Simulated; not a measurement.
# Ca2Mn2Bi4, a composed functional: a self-consistent calculation at fixed positions

Program: an electronic-structure code (development build), plane waves with its own PAW datasets. The cell is strained, with displaced atoms. It was generated, and needn't be a real material.

## Input

Lengths are in Å, energies in eV and positions fractional. Keys for the starting density, mixing and convergence are left out.

```yaml
crystal:
  lattice:
    - [4.442828, 0.026554, -0.008227]
    - [0.026554, 4.430556, 0.02548]
    - [-0.020257, 0.062737, 11.084796]
  atoms:
    - { symbol: Ca, position: [0.993173, 0.503573, 0.715457] }
    - { symbol: Ca, position: [0.508373, 0.999382, 0.267907] }
    - { symbol: Mn, position: [0.009025, 0.992981, 0.010272] }
    - { symbol: Mn, position: [0.485699, 0.483102, 0.004914] }
    - { symbol: Bi, position: [0.018055, 0.963789, 0.490653] }
    - { symbol: Bi, position: [0.484986, 0.482061, 0.498899] }
    - { symbol: Bi, position: [0.976857, 0.543158, 0.160333] }
    - { symbol: Bi, position: [0.504876, 0.998534, 0.83816] }
kpoints:
  mp_grid: { grid: [4, 4, 2], shift: [0.5, 0.0, 0.0] }
magnetization:
  spin_polarized: false
scf:
  occupations: { method: fermi_dirac }
  lower_state_search: "off"
hamiltonian:
  pseudopotentials: { kind: paw }
  xc: { exchange: slater, correlation: vwn5 }
basis:
  ecutwfc: 420
```

## Result

- Free energy: -59574.9616 eV per cell, -7446.8702 eV per atom (its zero depends on the PAW datasets)
- Energy extrapolated to zero smearing: -59574.7655 eV per cell
- Valence electrons: 110
- k-points at the start of the run: 16
- Spin: not polarised

Electrons near each atom are the smooth valence density's integral over a sphere (radii in Å: Ca 1.40, Mn 1.40, Bi 1.40). The spheres may overlap, only waves up to 11 Å⁻¹ are summed, and the values aren't ionic charges.

| Atom | Electrons |
|---|---|
| Ca 1 | 8.42 |
| Ca 2 | 8.43 |
| Mn 3 | 14.17 |
| Mn 4 | 14.12 |
| Bi 5 | 12.96 |
| Bi 6 | 12.96 |
| Bi 7 | 13.01 |
| Bi 8 | 12.92 |

Long-wave Fourier components of the smooth valence density, as its integral over the cell times exp(-iG·r), in electrons:

| h k l | d, Å | Re | Im |
|---|---|---|---|
| 0 0 1 | 11.084 | 12.7 | -2.42 |
| 0 0 2 | 5.542 | 25.0 | -2.64 |
| 1 0 0 | 4.443 | -0.10 | -1.49 |
| 0 1 0 | 4.430 | 0.25 | 3.69 |
| 0 1 1 | 4.130 | 3.37 | 2.29 |
| 1 0 -1 | 4.129 | -1.57 | 6.11 |
| 1 0 1 | 4.118 | 0.29 | -3.60 |
| 0 1 -1 | 4.098 | -1.16 | -3.10 |
| 0 0 3 | 3.695 | -8.95 | -4.47 |
| 0 1 2 | 3.480 | 0.99 | 19.4 |
| 1 0 -2 | 3.473 | -0.47 | 15.3 |
| 1 0 2 | 3.460 | 1.47 | -24.8 |
| 0 1 -2 | 3.441 | -2.94 | -21.0 |
| 1 1 0 | 3.156 | 9.47 | 6.04 |

This state isn't known to be the ground state.
